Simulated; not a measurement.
# Mg4Pd4Eu4, PBE: a self-consistent calculation at fixed positions

Program: an electronic-structure code (development build), plane waves with its own PAW datasets. The cell matches entry 1536950 of the Crystallography Open Database, at 1.016 times its volume per atom.

## Input

Lengths are in Å, energies in eV and positions fractional. Keys for the starting density, mixing and convergence are left out.

```yaml
crystal:
  lattice:
    - [7.577548, 0.0, 0.0]
    - [0.0, 4.425505, 0.0]
    - [0.0, 0.0, 8.707571]
  atoms:
    - { symbol: Mg, position: [0.1368, 0.25, 0.0623] }
    - { symbol: Mg, position: [0.3632, 0.75, 0.5623] }
    - { symbol: Mg, position: [0.6368, 0.25, 0.4377] }
    - { symbol: Mg, position: [0.8632, 0.75, 0.9377] }
    - { symbol: Pd, position: [0.2748, 0.25, 0.37819] }
    - { symbol: Pd, position: [0.2252, 0.75, 0.87819] }
    - { symbol: Pd, position: [0.7748, 0.25, 0.12181] }
    - { symbol: Pd, position: [0.7252, 0.75, 0.62181] }
    - { symbol: Eu, position: [0.0298, 0.25, 0.67711] }
    - { symbol: Eu, position: [0.4702, 0.75, 0.17711] }
    - { symbol: Eu, position: [0.5298, 0.25, 0.82289] }
    - { symbol: Eu, position: [0.9702, 0.75, 0.32289] }
kpoints:
  mp_grid: { grid: [3, 4, 2], shift: [0.5, 0.5, 0.5] }
magnetization:
  spin_polarized: false
scf:
  occupations: { method: fermi_dirac }
  lower_state_search: "off"
hamiltonian:
  pseudopotentials: { kind: paw }
  xc: pbe
basis:
  ecutwfc: 420
```

## Result

- Free energy: -70633.4559 eV per cell, -5886.1213 eV per atom (its zero depends on the PAW datasets)
- Energy extrapolated to zero smearing: -70631.6386 eV per cell
- Valence electrons: 180
- k-points at the start of the run: 4
- Spin: not polarised

Electrons near each atom are the smooth valence density's integral over a sphere (radii in Å: Mg 1.40, Pd 1.40, Eu 1.40). The spheres may overlap, only waves up to 11 Å⁻¹ are summed, and the values aren't ionic charges.

| Atom | Electrons |
|---|---|
| Mg 1 | 8.99 |
| Mg 2 | 8.99 |
| Mg 3 | 8.99 |
| Mg 4 | 8.99 |
| Pd 5 | 17.24 |
| Pd 6 | 17.24 |
| Pd 7 | 17.24 |
| Pd 8 | 17.24 |
| Eu 9 | 14.69 |
| Eu 10 | 14.69 |
| Eu 11 | 14.69 |
| Eu 12 | 14.69 |

Long-wave Fourier components of the smooth valence density, as its integral over the cell times exp(-iG·r), in electrons:

| h k l | d, Å | Re | Im |
|---|---|---|---|
| 1 0 1 | 5.716 | 4.04 | 0.00 |
| 1 0 -1 | 5.716 | 4.04 | 0.00 |
| 0 0 2 | 4.354 | -4.82 | 0.00 |
| 0 1 1 | 3.945 | -8.46 | 0.00 |
| 0 1 -1 | 3.945 | 8.46 | 0.00 |
| 2 0 0 | 3.789 | -13.9 | 0.00 |
| 1 0 2 | 3.775 | 30.3 | 0.00 |
| 1 0 -2 | 3.775 | -30.3 | 0.00 |
| 1 1 1 | 3.499 | 19.4 | 0.00 |
| 1 1 -1 | 3.499 | 19.4 | 0.00 |
| 1 -1 1 | 3.499 | -19.4 | 0.00 |
| 1 -1 -1 | 3.499 | -19.4 | 0.00 |
| 2 0 1 | 3.474 | 13.8 | 0.00 |
| 2 0 -1 | 3.474 | -13.8 | 0.00 |

This state isn't known to be the ground state.
